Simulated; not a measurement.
# PbS, a composed functional: a self-consistent calculation at fixed positions

Program: an electronic-structure code (development build), plane waves with its own PAW datasets. The cell matches entry 9008694 of the Crystallography Open Database, at 0.991 times its volume per atom.

## Input

Lengths are in Å, energies in eV and positions fractional. Keys for the starting density, mixing and convergence are left out.

```yaml
crystal:
  lattice:
    - [0.0, 2.95863381, 2.95863381]
    - [2.95863381, 0.0, 2.95863381]
    - [2.95863381, 2.95863381, 0.0]
  atoms:
    - { symbol: Pb, position: [0.0, 0.0, 0.0] }
    - { symbol: S, position: [0.5, 0.5, 0.5] }
kpoints:
  mp_grid: { grid: [5, 5, 5], shift: [0.0, 0.0, 0.0] }
magnetization:
  spin_polarized: false
scf:
  occupations: { method: fermi_dirac }
  lower_state_search: "off"
hamiltonian:
  pseudopotentials: { kind: paw }
  xc: { exchange: b88, correlation: pbe }
basis:
  ecutwfc: 420
```

## Result

- Free energy: -12856.6637 eV per cell, -6428.3318 eV per atom (its zero depends on the PAW datasets)
- Energy extrapolated to zero smearing: -12856.6635 eV per cell
- Valence electrons: 20
- k-points at the start of the run: 10
- Spin: not polarised

Electrons near each atom are the smooth valence density's integral over a sphere (radii in Å: Pb 1.40, S 1.32). The spheres may overlap, only waves up to 11 Å⁻¹ are summed, and the values aren't ionic charges.

| Atom | Electrons |
|---|---|
| Pb 1 | 11.87 |
| S 2 | 5.25 |

Long-wave Fourier components of the smooth valence density, as its integral over the cell times exp(-iG·r), in electrons:

| h k l | d, Å | Re | Im |
|---|---|---|---|
| 0 0 1 | 3.416 | 5.17 | 0.00 |
| 0 1 0 | 3.416 | 5.17 | 0.00 |
| 1 0 0 | 3.416 | 5.17 | 0.00 |
| 1 1 1 | 3.416 | 5.17 | 0.00 |
| 0 1 1 | 2.959 | 9.95 | 0.00 |
| 1 0 1 | 2.959 | 9.95 | 0.00 |
| 1 1 0 | 2.959 | 9.95 | 0.00 |
| 0 1 -1 | 2.092 | 5.59 | 0.00 |
| 1 0 -1 | 2.092 | 5.59 | 0.00 |
| 1 1 2 | 2.092 | 5.59 | 0.00 |
| 1 -1 0 | 2.092 | 5.59 | 0.00 |
| 1 2 1 | 2.092 | 5.59 | 0.00 |
| 2 1 1 | 2.092 | 5.59 | 0.00 |
| 0 1 2 | 1.784 | 3.08 | 0.00 |

This state isn't known to be the ground state.
